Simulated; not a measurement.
# SrCoO3, PBE: a self-consistent calculation at fixed positions

Program: an electronic-structure code (development build), plane waves with its own PAW datasets. The cell is strained, with displaced atoms. It was generated, and needn't be a real material.

## Input

Lengths are in Å, energies in eV and positions fractional. Keys for the starting density, mixing and convergence are left out.

```yaml
crystal:
  lattice:
    - [3.925009, -0.02344, -0.010079]
    - [-0.02344, 3.913034, -0.020339]
    - [-0.010079, -0.020339, 3.886137]
  atoms:
    - { symbol: Sr, position: [0.988801, 0.987496, 0.98565] }
    - { symbol: Co, position: [0.520681, 0.534516, 0.504467] }
    - { symbol: O, position: [0.527873, 0.496695, 0.999902] }
    - { symbol: O, position: [0.984492, 0.510263, 0.539315] }
    - { symbol: O, position: [0.51177, 0.996266, 0.497764] }
kpoints:
  mp_grid: { grid: [5, 5, 5], shift: [0.0, 0.0, 0.0] }
magnetization:
  spin_polarized: false
scf:
  occupations: { method: tetrahedron }
  lower_state_search: "off"
hamiltonian:
  pseudopotentials: { kind: paw }
  xc: pbe
basis:
  ecutwfc: 420
```

## Result

- Free energy: -10373.0443 eV per cell, -2074.6089 eV per atom (its zero depends on the PAW datasets)
- Valence electrons: 45
- k-points at the start of the run: 63
- Spin: not polarised

Electrons near each atom are the smooth valence density's integral over a sphere (radii in Å: Sr 1.40, Co 1.39, O 0.95). The spheres may overlap, only waves up to 11 Å⁻¹ are summed, and the values aren't ionic charges.

| Atom | Electrons |
|---|---|
| Sr 1 | 8.05 |
| Co 2 | 17.54 |
| O 3 | 5.60 |
| O 4 | 5.62 |
| O 5 | 5.62 |

Long-wave Fourier components of the smooth valence density, as the integral over the cell of the density times exp(-iG·r), in electrons:

| h k l | d, Å | Re | Im |
|---|---|---|---|
| 1 0 0 | 3.925 | -12.6 | 4.00 |
| 0 1 0 | 3.913 | -12.5 | 3.80 |
| 0 0 1 | 3.886 | -12.7 | 2.12 |
| 1 -1 0 | 2.788 | 11.8 | -0.09 |
| 0 1 -1 | 2.772 | 11.5 | -1.66 |
| 1 0 -1 | 2.769 | 12.0 | -2.37 |
| 1 1 0 | 2.755 | 11.0 | -4.01 |
| 1 0 1 | 2.754 | 11.7 | -0.08 |
| 0 1 1 | 2.743 | 11.1 | -3.74 |
| 1 -1 1 | 2.269 | 2.98 | -1.67 |
| 1 -1 -1 | 2.261 | 2.71 | -1.19 |
| 1 1 -1 | 2.259 | 3.38 | 3.72 |
| 1 1 1 | 2.236 | 3.45 | 3.16 |
| 2 0 0 | 1.962 | 19.6 | -2.95 |

This state isn't known to be the ground state. Spin polarisation was switched off, and a magnetic state may lie much lower.
